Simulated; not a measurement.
# Ir2Mn2, PBE: a self-consistent calculation at fixed positions

Program: an electronic-structure code (development build), plane waves with its own PAW datasets. The cell is a crystal's, with a point defect. It was generated, and needn't be a real material.

## Input

Lengths are in Å, energies in eV and positions fractional. Keys for the starting density, mixing and convergence are left out.

```yaml
crystal:
  lattice:
    - [4.033139, -0.061256, 0.069049]
    - [-0.061256, 3.977423, 0.046698]
    - [0.065252, 0.04413, 3.566203]
  atoms:
    - { symbol: Ir, position: [0.057, 0.544628, 0.5494] }
    - { symbol: Mn, position: [0.437636, 0.980334, 0.566639] }
    - { symbol: Mn, position: [0.914778, 0.041031, 0.99538] }
    - { symbol: Ir, position: [0.441767, 0.510253, 0.096485] }
kpoints:
  mp_grid: { grid: [5, 5, 5], shift: [0.5, 0.0, 0.0] }
magnetization:
  spin_polarized: false
scf:
  occupations: { method: fermi_dirac }
  lower_state_search: "off"
hamiltonian:
  pseudopotentials: { kind: paw }
  xc: pbe
basis:
  ecutwfc: 420
```

## Result

- Free energy: -31666.0118 eV per cell, -7916.5030 eV per atom (its zero depends on the PAW datasets)
- Energy extrapolated to zero smearing: -31665.9049 eV per cell
- Valence electrons: 64
- k-points at the start of the run: 63
- Spin: not polarised

Electrons near each atom are the smooth valence density's integral over a sphere (radii in Å: Ir 1.40, Mn 1.40). The spheres may overlap, only waves up to 11 Å⁻¹ are summed, and the values aren't ionic charges.

| Atom | Electrons |
|---|---|
| Ir 1 | 16.43 |
| Mn 2 | 14.92 |
| Mn 3 | 14.60 |
| Ir 4 | 16.34 |

Long-wave Fourier components of the smooth valence density, as its integral over the cell times exp(-iG·r), in electrons:

| h k l | d, Å | Re | Im |
|---|---|---|---|
| 1 0 0 | 4.030 | -0.75 | -7.27 |
| 0 1 0 | 3.975 | -0.62 | 2.64 |
| 0 0 1 | 3.564 | -0.50 | 1.97 |
| 1 -1 0 | 2.875 | -3.53 | 9.29 |
| 1 1 0 | 2.787 | 2.32 | 6.05 |
| 1 0 1 | 2.719 | 2.30 | 12.7 |
| 0 1 1 | 2.687 | 0.56 | 1.22 |
| 1 0 -1 | 2.623 | 1.45 | 4.80 |
| 0 1 -1 | 2.621 | 2.18 | -11.8 |
| 1 -1 1 | 2.246 | 27.0 | 1.03 |
| 1 1 1 | 2.242 | 26.7 | -4.29 |
| 1 -1 -1 | 2.229 | 22.4 | 18.4 |
| 1 1 -1 | 2.151 | 22.4 | 11.3 |
| 2 0 0 | 2.015 | 17.4 | 11.9 |

This state isn't known to be the ground state.
